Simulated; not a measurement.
# Eu4Ga4, a composed functional: a self-consistent calculation at fixed positions

Program: an electronic-structure code (development build), plane waves with its own PAW datasets. The cell matches entry 8103654 of the Crystallography Open Database, at 1.002 times its volume per atom.

## Input

Lengths are in Å, energies in eV and positions fractional. Keys for the starting density, mixing and convergence are left out.

```yaml
crystal:
  lattice:
    - [5.88123713, 0.0, 0.0]
    - [0.60239157, 6.26757977, 0.0]
    - [1.25421034, 2.34429033, 5.98570463]
  atoms:
    - { symbol: Eu, position: [0.236, 0.1484, 0.0772] }
    - { symbol: Eu, position: [0.764, 0.8516, 0.9228] }
    - { symbol: Eu, position: [0.6738, 0.3014, 0.3494] }
    - { symbol: Eu, position: [0.3262, 0.6986, 0.6506] }
    - { symbol: Ga, position: [0.1354, 0.244, 0.5683] }
    - { symbol: Ga, position: [0.8646, 0.756, 0.4317] }
    - { symbol: Ga, position: [0.2098, 0.6086, 0.1951] }
    - { symbol: Ga, position: [0.7902, 0.3914, 0.8049] }
kpoints:
  mp_grid: { grid: [3, 3, 3], shift: [0.0, 0.0, 0.0] }
magnetization:
  spin_polarized: true
scf:
  occupations: { method: gaussian, width: 0.024 }
hamiltonian:
  pseudopotentials: { kind: paw }
  xc: { exchange: { rpw86: 0.78, slater: 0.22 }, correlation: vwn5 }
basis:
  ecutwfc: 420
```

## Result

- Free energy: -50585.6808 eV per cell, -6323.2101 eV per atom (its zero depends on the PAW datasets)
- Energy extrapolated to zero smearing: -50585.6792 eV per cell
- Valence electrons: 120
- k-points at the start of the run: 14
- Spin: collinear
- Total spin moment of the cell: about 28.1 μB

Electrons near each atom are the smooth valence density's integral over a sphere (radii in Å: Eu 1.40, Ga 1.40). The spheres may overlap, only waves up to 11 Å⁻¹ are summed, and the values aren't ionic charges. The spin moments are the program's own, from other spheres that don't overlap.

| Atom | Electrons | Spin moment, μB |
|---|---|---|
| Eu 1 | 14.82 | 6.82 |
| Eu 2 | 14.82 | 6.82 |
| Eu 3 | 14.83 | 6.80 |
| Eu 4 | 14.83 | 6.80 |
| Ga 5 | 12.05 | -0.01 |
| Ga 6 | 12.05 | -0.01 |
| Ga 7 | 12.07 | -0.03 |
| Ga 8 | 12.07 | -0.03 |

Long-wave Fourier components of the smooth valence density, as its integral over the cell times exp(-iG·r), in electrons:

| h k l | d, Å | Re | Im |
|---|---|---|---|
| 0 0 1 | 5.986 | -4.80 | 0.00 |
| 0 1 0 | 5.836 | -9.39 | 0.00 |
| 1 0 0 | 5.770 | 10.7 | 0.00 |
| 0 1 1 | 5.242 | 4.47 | 0.00 |
| 1 0 1 | 4.556 | -8.92 | 0.00 |
| 1 1 1 | 4.260 | 6.37 | 0.00 |
| 1 1 0 | 4.158 | -0.57 | 0.00 |
| 1 -1 0 | 4.050 | 3.22 | 0.00 |
| 1 0 -1 | 3.843 | 3.90 | 0.00 |
| 1 -1 -1 | 3.586 | 18.6 | 0.00 |
| 0 1 -1 | 3.577 | 15.0 | 0.00 |
| 0 1 2 | 3.174 | 18.8 | 0.00 |
| 1 -1 1 | 3.163 | -6.07 | 0.00 |
| 0 2 1 | 3.107 | 6.79 | 0.00 |

This state isn't known to be the ground state.
